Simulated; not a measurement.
# Ir6Tb3Si6, LDA: a self-consistent calculation at fixed positions

Program: an electronic-structure code (development build), plane waves with its own PAW datasets. The cell is a slab in vacuum. It was generated, and needn't be a real material.

## Input

Lengths are in Å, energies in eV and positions fractional. Keys for the starting density, mixing and convergence are left out.

```yaml
crystal:
  lattice:
    - [4.172363, 0.0, 0.0]
    - [-2.270068, 5.228923, 0.0]
    - [0.0, 0.0, 20.292989]
  atoms:
    - { symbol: Ir, position: [0.815362, 0.592066, 0.049078] }
    - { symbol: Ir, position: [0.984824, 0.923758, 0.237093] }
    - { symbol: Ir, position: [0.163532, 0.245066, 0.420978] }
    - { symbol: Ir, position: [0.388376, 0.757419, 0.140805] }
    - { symbol: Ir, position: [0.576048, 0.08173, 0.329881] }
    - { symbol: Ir, position: [0.77371, 0.421933, 0.519323] }
    - { symbol: Tb, position: [0.095194, 0.172241, 0.095654] }
    - { symbol: Tb, position: [0.288394, 0.508679, 0.285097] }
    - { symbol: Tb, position: [0.47935, 0.821839, 0.476367] }
    - { symbol: Si, position: [0.811513, 0.561185, 0.163583] }
    - { symbol: Si, position: [0.990264, 0.878428, 0.353854] }
    - { symbol: Si, position: [0.142856, 0.188278, 0.541917] }
    - { symbol: Si, position: [0.401213, 0.778145, 0.020118] }
    - { symbol: Si, position: [0.581637, 0.109262, 0.213326] }
    - { symbol: Si, position: [0.765539, 0.434125, 0.403043] }
kpoints:
  mp_grid: { grid: [5, 4, 1], shift: [0.0, 0.0, 0.0] }
magnetization:
  spin_polarized: false
scf:
  occupations: { method: fermi_dirac }
  lower_state_search: "off"
hamiltonian:
  pseudopotentials: { kind: paw }
  xc: lda
basis:
  ecutwfc: 420
```

## Result

- Free energy: -102827.7969 eV per cell, -6855.1865 eV per atom (its zero depends on the PAW datasets)
- Energy extrapolated to zero smearing: -102826.4615 eV per cell
- Valence electrons: 183
- k-points at the start of the run: 11
- Spin: not polarised

Electrons near each atom are the smooth valence density's integral over a sphere (radii in Å: Ir 1.40, Tb 1.40, Si 1.40). The spheres may overlap, only waves up to 11 Å⁻¹ are summed, and the values aren't ionic charges.

| Atom | Electrons |
|---|---|
| Ir 1 | 16.12 |
| Ir 2 | 16.32 |
| Ir 3 | 16.31 |
| Ir 4 | 16.31 |
| Ir 5 | 16.32 |
| Ir 6 | 16.00 |
| Tb 7 | 16.85 |
| Tb 8 | 16.91 |
| Tb 9 | 16.85 |
| Si 10 | 4.10 |
| Si 11 | 4.08 |
| Si 12 | 3.35 |
| Si 13 | 3.49 |
| Si 14 | 4.13 |
| Si 15 | 4.16 |

Long-wave Fourier components of the smooth valence density, as the integral over the cell of the density times exp(-iG·r), in electrons:

| h k l | d, Å | Re | Im |
|---|---|---|---|
| 0 0 1 | 20.293 | -21.2 | -99.0 |
| 0 0 2 | 10.146 | 19.2 | -8.97 |
| 0 0 3 | 6.764 | -17.6 | -24.5 |
| 0 1 0 | 5.229 | 0.56 | 1.99 |
| 0 0 4 | 5.073 | 16.4 | -22.3 |
| 0 1 1 | 5.064 | 2.31 | 6.66 |
| 0 1 -1 | 5.064 | -5.29 | 29.6 |
| 0 1 2 | 4.648 | -0.97 | 1.41 |
| 0 1 -2 | 4.648 | -33.1 | -11.0 |
| 0 1 3 | 4.137 | -11.2 | -13.7 |
| 0 1 -3 | 4.137 | 6.16 | -9.86 |
| 0 0 5 | 4.059 | -37.2 | -16.8 |
| 1 -1 0 | 3.921 | 2.47 | 16.2 |
| 1 -1 1 | 3.850 | 31.8 | -15.9 |

This state isn't known to be the ground state. Spin polarisation was switched off, and a magnetic state may lie much lower.
